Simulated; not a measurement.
# Se2SbTl, r2SCANh: a self-consistent calculation at fixed positions

Program: an electronic-structure code (development build), plane waves with its own PAW datasets. The cell is a known structure type with other elements put in, at an estimated volume. It was generated, and needn't be a real material.

## Input

Lengths are in Å, energies in eV and positions fractional. Keys for the starting density, mixing and convergence are left out.

```yaml
crystal:
  lattice:
    - [2.111978, 3.65805, 0.0]
    - [-2.111978, 3.65805, 0.0]
    - [0.0, -2.438697, 7.414755]
  atoms:
    - { symbol: Se, position: [0.243, 0.243, 0.729] }
    - { symbol: Se, position: [0.757, 0.757, 0.271] }
    - { symbol: Sb, position: [0.5, 0.5, 0.5] }
    - { symbol: Tl, position: [0.0, 0.0, 0.0] }
kpoints:
  mp_grid: { grid: [3, 3, 2], shift: [0, 0, 0] }
magnetization:
  spin_polarized: false
scf:
  occupations: { method: fermi_dirac, width: 0.0157 }
hamiltonian:
  pseudopotentials: { kind: paw }
  xc: r2scanh
basis:
  ecutwfc: 500
```

## Result

The hybrid ran on the mesh above. Its free energy and density were then corrected to a 5×5×3 mesh, by adding the change that an r2SCAN run showed between the two meshes.

- Free energy: -28913.6124 eV per cell, -7228.4031 eV per atom (its zero depends on the PAW datasets)
- Valence electrons: 60
- k-points at the start of the run: 8
- Spin: not polarised

Electrons near each atom are the smooth valence density's integral over a sphere (radii in Å: Se 1.40, Sb 1.40, Tl 1.40). The spheres may overlap, only waves up to 11 Å⁻¹ are summed, and the values aren't ionic charges.

| Atom | Electrons |
|---|---|
| Se 1 | 14.95 |
| Se 2 | 14.95 |
| Sb 3 | 12.77 |
| Tl 4 | 11.18 |

Long-wave Fourier components of the smooth valence density, as the integral over the cell of the density times exp(-iG·r), in electrons:

| h k l | d, Å | Re | Im |
|---|---|---|---|
| 0 0 1 | 7.415 | -5.84 | 0.00 |
| 0 0 2 | 3.707 | -5.18 | 0.00 |
| 1 0 0 | 3.610 | -0.73 | 0.00 |
| 1 1 -1 | 3.610 | -0.73 | 0.00 |
| 0 1 0 | 3.610 | -0.73 | 0.00 |
| 1 0 -1 | 3.475 | -5.94 | 0.00 |
| 1 1 0 | 3.475 | -5.94 | 0.00 |
| 0 1 -1 | 3.475 | -5.94 | 0.00 |
| 1 0 1 | 3.056 | 37.7 | 0.00 |
| 1 1 -2 | 3.056 | 37.7 | 0.00 |
| 0 1 1 | 3.056 | 37.7 | 0.00 |
| 1 0 -2 | 2.825 | 2.71 | 0.00 |
| 0 1 -2 | 2.825 | 2.71 | 0.00 |
| 1 1 1 | 2.825 | 2.71 | 0.00 |

This state isn't known to be the ground state.
